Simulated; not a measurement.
# K2SeLi6S, a composed functional: a self-consistent calculation at fixed positions

Program: an electronic-structure code (development build), plane waves with its own PAW datasets. The cell is a crystal's, with a point defect. It was generated, and needn't be a real material.

## Input

Lengths are in Å, energies in eV and positions fractional. Keys for the starting density, mixing and convergence are left out.

```yaml
crystal:
  lattice:
    - [0.105525, 4.431311, 4.565803]
    - [4.659732, 0.100695, 4.570633]
    - [4.756387, 4.532795, 0.004041]
  atoms:
    - { symbol: K, position: [0.253977, 0.24428, 0.242919] }
    - { symbol: K, position: [0.752971, 0.754346, 0.748053] }
    - { symbol: Se, position: [0.007036, 0.994916, 0.994863] }
    - { symbol: Li, position: [0.757621, 0.233371, 0.250822] }
    - { symbol: Li, position: [0.24423, 0.757379, 0.254139] }
    - { symbol: Li, position: [0.253784, 0.755424, 0.752241] }
    - { symbol: Li, position: [0.741133, 0.247934, 0.751479] }
    - { symbol: Li, position: [0.240561, 0.248508, 0.751273] }
    - { symbol: Li, position: [0.756937, 0.765397, 0.241751] }
    - { symbol: S, position: [0.406166, 0.40617, 0.418996] }
kpoints:
  mp_grid: { grid: [4, 4, 4], shift: [0.5, 0.0, 0.5] }
magnetization:
  spin_polarized: false
scf:
  occupations: { method: cold, width: 0.0363 }
  lower_state_search: "off"
hamiltonian:
  pseudopotentials: { kind: paw }
  xc: { exchange: b88, correlation: lyp }
basis:
  ecutwfc: 420
```

## Result

- Free energy: -10704.8901 eV per cell, -1070.4890 eV per atom (its zero depends on the PAW datasets)
- Energy extrapolated to zero smearing: -10704.8896 eV per cell
- Valence electrons: 58
- k-points at the start of the run: 32
- Spin: not polarised

Electrons near each atom are the smooth valence density's integral over a sphere (radii in Å: K 1.40, Se 1.40, Li 1.40, S 1.32). The spheres may overlap, only waves up to 11 Å⁻¹ are summed, and the values aren't ionic charges.

| Atom | Electrons |
|---|---|
| K 1 | 7.99 |
| K 2 | 7.90 |
| Se 3 | 15.38 |
| Li 4 | 3.45 |
| Li 5 | 3.68 |
| Li 6 | 2.80 |
| Li 7 | 2.78 |
| Li 8 | 3.70 |
| Li 9 | 2.86 |
| S 10 | 5.70 |

Long-wave Fourier components of the smooth valence density, as its integral over the cell times exp(-iG·r), in electrons:

| h k l | d, Å | Re | Im |
|---|---|---|---|
| 1 1 1 | 5.332 | 14.5 | -4.43 |
| 0 0 1 | 5.326 | 10.1 | -1.91 |
| 0 1 0 | 5.176 | 11.1 | -2.20 |
| 1 0 0 | 5.169 | 10.1 | -3.32 |
| 0 1 1 | 4.652 | 6.77 | 3.95 |
| 1 1 0 | 4.566 | 6.44 | 4.39 |
| 1 0 1 | 4.428 | 6.70 | 3.37 |
| 1 1 2 | 3.281 | 16.6 | 3.78 |
| 1 2 1 | 3.262 | 16.3 | 3.29 |
| 1 0 -1 | 3.256 | 21.8 | -0.76 |
| 0 1 -1 | 3.179 | 21.4 | 0.40 |
| 2 1 1 | 3.179 | 16.1 | 1.58 |
| 1 -1 0 | 3.138 | 21.2 | -0.90 |
| 1 2 2 | 2.825 | 13.4 | 0.00 |

This state isn't known to be the ground state.
